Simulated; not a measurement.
# Au5Cs, r2SCAN: a self-consistent calculation at fixed positions

Program: an electronic-structure code (development build), plane waves with its own PAW datasets. The cell is a known structure type with other elements put in, then strained and with its atoms displaced. It was generated, and needn't be a real material.

## Input

Lengths are in Å, energies in eV and positions fractional. Keys for the starting density, mixing and convergence are left out.

```yaml
crystal:
  lattice:
    - [6.011226, 0.060615, -0.105743]
    - [-2.953118, 5.092714, 0.081278]
    - [-0.081657, 0.02533, 4.702197]
  atoms:
    - { symbol: Au, position: [0.345158, 0.678094, 0.00625] }
    - { symbol: Au, position: [0.653631, 0.313944, 0.01206] }
    - { symbol: Au, position: [0.474768, 0.962532, 0.515418] }
    - { symbol: Au, position: [0.498846, 0.510318, 0.497852] }
    - { symbol: Au, position: [0.993433, 0.503336, 0.501871] }
    - { symbol: Cs, position: [0.992765, 0.979081, 0.995048] }
kpoints:
  mp_grid: { grid: [4, 4, 4], shift: [0.5, 0.5, 0.0] }
magnetization:
  spin_polarized: false
scf:
  occupations: { method: fermi_dirac, width: 0.0298 }
  lower_state_search: "off"
hamiltonian:
  pseudopotentials: { kind: paw }
  xc: r2scan
basis:
  ecutwfc: 500
```

## Result

- Free energy: -71504.0158 eV per cell, -11917.3360 eV per atom (its zero depends on the PAW datasets)
- Energy extrapolated to zero smearing: -71504.0132 eV per cell
- Valence electrons: 104
- k-points at the start of the run: 32
- Spin: not polarised

Electrons near each atom are the smooth valence density's integral over a sphere (radii in Å: Au 1.40, Cs 1.40). The spheres may overlap, only waves up to 11 Å⁻¹ are summed, and the values aren't ionic charges.

| Atom | Electrons |
|---|---|
| Au 1 | 17.83 |
| Au 2 | 17.75 |
| Au 3 | 17.81 |
| Au 4 | 17.78 |
| Au 5 | 17.75 |
| Cs 6 | 6.72 |

Long-wave Fourier components of the smooth valence density, as its integral over the cell times exp(-iG·r), in electrons:

| h k l | d, Å | Re | Im |
|---|---|---|---|
| 1 0 0 | 5.229 | -28.0 | -1.77 |
| 1 -1 0 | 5.136 | -26.5 | 1.21 |
| 0 1 0 | 5.122 | -23.7 | 5.52 |
| 0 0 1 | 4.700 | -9.82 | -0.14 |
| 1 0 -1 | 3.539 | 1.40 | 1.68 |
| 1 -1 -1 | 3.531 | 3.89 | -0.47 |
| 0 1 1 | 3.483 | 5.78 | -1.94 |
| 1 0 1 | 3.453 | 2.46 | 1.76 |
| 0 1 -1 | 3.443 | 7.21 | -5.91 |
| 1 -1 1 | 3.407 | 2.78 | -1.82 |
| 2 -1 0 | 3.004 | 14.7 | -1.72 |
| 1 1 0 | 2.995 | 15.1 | -4.25 |
| 1 -2 0 | 2.943 | 14.7 | 1.27 |
| 2 0 0 | 2.615 | 24.9 | 4.32 |

This state isn't known to be the ground state.
